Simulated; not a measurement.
# KSe9Co2, PBE: a self-consistent calculation at fixed positions

Program: an electronic-structure code (development build), plane waves with its own PAW datasets. The cell is a crystal's, with a point defect. It was generated, and needn't be a real material.

## Input

Lengths are in Å, energies in eV and positions fractional. Keys for the starting density, mixing and convergence are left out.

```yaml
crystal:
  lattice:
    - [4.468375, 7.747547, -0.002957]
    - [-4.478316, 7.753287, -0.002137]
    - [-0.000395, -0.001417, 4.305689]
  atoms:
    - { symbol: K, position: [0.994498, 0.996717, 0.022365] }
    - { symbol: Se, position: [0.331811, 0.335389, 0.00011] }
    - { symbol: Co, position: [0.665163, 0.669166, 0.009975] }
    - { symbol: Se, position: [0.197601, 0.211943, 0.496391] }
    - { symbol: Se, position: [0.795035, 0.409483, 0.51343] }
    - { symbol: Se, position: [0.581145, 0.205914, 0.518956] }
    - { symbol: Se, position: [0.793802, 0.780717, 0.510923] }
    - { symbol: Se, position: [0.214114, 0.577812, 0.499057] }
    - { symbol: Se, position: [0.410703, 0.80557, 0.481921] }
    - { symbol: Co, position: [0.99535, 0.499564, 0.002417] }
    - { symbol: Se, position: [0.501683, 0.493708, 0.010089] }
    - { symbol: Se, position: [0.499002, 0.996595, 0.96832] }
kpoints:
  mp_grid: { grid: [3, 3, 4], shift: [0.5, 0.0, 0.5] }
magnetization:
  spin_polarized: false
scf:
  occupations: { method: cold, width: 0.068 }
  lower_state_search: "off"
hamiltonian:
  pseudopotentials: { kind: paw }
  xc: pbe
basis:
  ecutwfc: 420
```

## Result

- Free energy: -61005.3705 eV per cell, -5083.7809 eV per atom (its zero depends on the PAW datasets)
- Energy extrapolated to zero smearing: -61005.3712 eV per cell
- Valence electrons: 187
- k-points at the start of the run: 18
- Spin: not polarised

Electrons near each atom are the smooth valence density's integral over a sphere (radii in Å: K 1.40, Se 1.40, Co 1.39). The spheres may overlap, only waves up to 11 Å⁻¹ are summed, and the values aren't ionic charges.

| Atom | Electrons |
|---|---|
| K 1 | 7.74 |
| Se 2 | 14.85 |
| Co 3 | 16.20 |
| Se 4 | 14.69 |
| Se 5 | 14.66 |
| Se 6 | 14.72 |
| Se 7 | 14.67 |
| Se 8 | 14.70 |
| Se 9 | 14.66 |
| Co 10 | 16.02 |
| Se 11 | 14.79 |
| Se 12 | 14.77 |

Long-wave Fourier components of the smooth valence density, as its integral over the cell times exp(-iG·r), in electrons:

| h k l | d, Å | Re | Im |
|---|---|---|---|
| 0 1 0 | 7.753 | -33.8 | -0.09 |
| 1 1 0 | 7.750 | -35.0 | -2.33 |
| 1 0 0 | 7.744 | -30.6 | 1.11 |
| 1 2 0 | 4.477 | 12.2 | -4.56 |
| 1 -1 0 | 4.473 | 7.50 | 0.07 |
| 2 1 0 | 4.472 | 8.53 | -2.22 |
| 0 0 1 | 4.306 | -3.92 | 1.38 |
| 0 2 0 | 3.877 | 0.96 | 2.13 |
| 2 2 0 | 3.875 | 0.55 | 5.79 |
| 2 0 0 | 3.872 | 1.39 | 0.23 |
| 1 1 -1 | 3.765 | -8.69 | 3.14 |
| 0 1 -1 | 3.764 | -15.7 | 0.24 |
| 1 0 -1 | 3.764 | -7.22 | 4.45 |
| 0 1 1 | 3.764 | -9.86 | 4.64 |

This state isn't known to be the ground state.
